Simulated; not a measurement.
# NaTiO2, a composed functional: a self-consistent calculation at fixed positions

Program: an electronic-structure code (development build), plane waves with its own PAW datasets. The cell is a known structure type with other elements put in, at an estimated volume. It was generated, and needn't be a real material.

## Input

Lengths are in Å, energies in eV and positions fractional. Keys for the starting density, mixing and convergence are left out.

```yaml
crystal:
  lattice:
    - [0.84254843, -3.00449185, 0.0]
    - [0.0, 1.62037967, -2.66668654]
    - [4.93569705, 3.00449185, 0.0]
  atoms:
    - { symbol: Na, position: [0.0, 0.0, 0.0], spin: 0.0 }
    - { symbol: Ti, position: [0.5, 0.5, 0.5], spin: 1.0 }
    - { symbol: O, position: [0.222, 0.778, 0.666], spin: 0.0 }
    - { symbol: O, position: [0.778, 0.222, 0.334], spin: 0.0 }
kpoints:
  mp_grid: { grid: [4, 4, 2], shift: [0, 0, 0] }
magnetization:
  spin_polarized: true
scf:
  occupations: { method: fermi_dirac }
hamiltonian:
  pseudopotentials: { kind: paw }
  xc:
    exchange: pbe
    correlation: pbe
    exx: { coeff: 0.115, omega: 0.293 }
basis:
  ecutwfc: 420
```

## Result

The hybrid ran on the mesh above. Its free energy and density were then corrected to a 7×7×4 mesh, by adding the change that a PBE run showed between the two meshes.

- Free energy: -5124.8991 eV per cell, -1281.2248 eV per atom (its zero depends on the PAW datasets)
- Valence electrons: 33
- k-points at the start of the run: 14
- Spin: collinear
- Total spin moment of the cell: about 1.0 μB

Electrons near each atom are the smooth valence density's integral over a sphere (radii in Å: Na 1.40, Ti 1.40, O 0.95). The spheres may overlap, only waves up to 11 Å⁻¹ are summed, and the values aren't ionic charges. The spin moments are the program's own, from other spheres that don't overlap.

| Atom | Electrons | Spin moment, μB |
|---|---|---|
| Na 1 | 8.31 | 0.01 |
| Ti 2 | 11.72 | 0.62 |
| O 3 | 5.78 | 0.02 |
| O 4 | 5.78 | 0.02 |

Long-wave Fourier components of the smooth valence density, as its integral over the cell times exp(-iG·r), in electrons:

| h k l | d, Å | Re | Im |
|---|---|---|---|
| 0 0 1 | 5.490 | -7.68 | 0.00 |
| 0 0 2 | 2.745 | 8.75 | 0.00 |
| 1 -1 -1 | 2.667 | 1.15 | 0.00 |
| 0 1 0 | 2.667 | 1.15 | 0.00 |
| 1 0 0 | 2.667 | 1.15 | 0.00 |
| 1 -1 0 | 2.568 | 5.00 | 0.00 |
| 0 1 1 | 2.568 | 5.00 | 0.00 |
| 1 0 -1 | 2.568 | 5.00 | 0.00 |
| 1 -1 -2 | 2.259 | 16.9 | 0.00 |
| 0 1 -1 | 2.259 | 16.9 | 0.00 |
| 1 0 1 | 2.259 | 16.9 | 0.00 |
| 0 1 2 | 2.089 | 5.41 | 0.00 |
| 1 0 -2 | 2.089 | 5.41 | 0.00 |
| 1 -1 1 | 2.089 | 5.41 | 0.00 |

This state isn't known to be the ground state.
